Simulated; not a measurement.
# Tl4, r2SCAN with spin-orbit coupling: a self-consistent calculation at fixed positions

Program: an electronic-structure code (development build), plane waves with its own PAW datasets. The cell is a known structure type with other elements put in, then strained and with its atoms displaced. It was generated, and needn't be a real material.

## Input

Lengths are in Å, energies in eV and positions fractional. Keys for the starting density, mixing and convergence are left out.

```yaml
crystal:
  lattice:
    - [3.366841, 2.215038, 0.035887]
    - [3.35149, -2.192599, 0.085896]
    - [-0.159288, 0.09561, -8.530685]
  atoms:
    - { symbol: Tl, position: [0.146274, 0.850205, 0.888146] }
    - { symbol: Tl, position: [0.356906, 0.664837, 0.380117] }
    - { symbol: Tl, position: [0.877595, 0.124745, 0.123075] }
    - { symbol: Tl, position: [0.650143, 0.343719, 0.61071] }
kpoints:
  mp_grid: { grid: [5, 5, 2], shift: [0.0, 0.5, 0.0] }
magnetization:
  noncollinear: true
  spin_orbit: true
scf:
  occupations: { method: fermi_dirac }
hamiltonian:
  pseudopotentials: { kind: paw_fr }
  xc: r2scan
basis:
  ecutwfc: 500
```

## Result

- Free energy: -45699.3103 eV per cell, -11424.8276 eV per atom (its zero depends on the PAW datasets)
- Energy extrapolated to zero smearing: -45699.2755 eV per cell
- Valence electrons: 52
- k-points at the start of the run: 26
- Spin: spinor wavefunctions, with every site's spin moment under 0.01 μB

Electrons near each atom are the smooth valence density's integral over a sphere (radii in Å: Tl 1.40). The spheres may overlap, only waves up to 11 Å⁻¹ are summed, and the values aren't ionic charges.

| Atom | Electrons |
|---|---|
| Tl 1 | 11.51 |
| Tl 2 | 11.44 |
| Tl 3 | 11.53 |
| Tl 4 | 11.42 |

Long-wave Fourier components of the smooth valence density, as its integral over the cell times exp(-iG·r), in electrons:

| h k l | d, Å | Re | Im |
|---|---|---|---|
| 0 0 1 | 8.525 | -0.23 | -1.13 |
| 0 0 2 | 4.262 | 3.94 | 0.00 |
| 1 0 0 | 3.697 | 0.97 | -0.61 |
| 0 1 0 | 3.672 | 1.94 | 1.09 |
| 0 1 -1 | 3.421 | 12.9 | 1.90 |
| 1 0 -1 | 3.393 | 15.1 | -0.77 |
| 1 0 1 | 3.390 | 14.2 | -1.71 |
| 1 1 0 | 3.357 | 30.9 | -0.70 |
| 0 1 1 | 3.325 | 14.2 | 0.00 |
| 1 1 -1 | 3.164 | 0.95 | 1.21 |
| 1 1 1 | 3.085 | -1.10 | -0.09 |
| 0 0 3 | 2.842 | -0.39 | 1.43 |
| 0 1 -2 | 2.837 | 20.4 | 0.73 |
| 1 0 -2 | 2.795 | -19.6 | 0.93 |

This state isn't known to be the ground state.
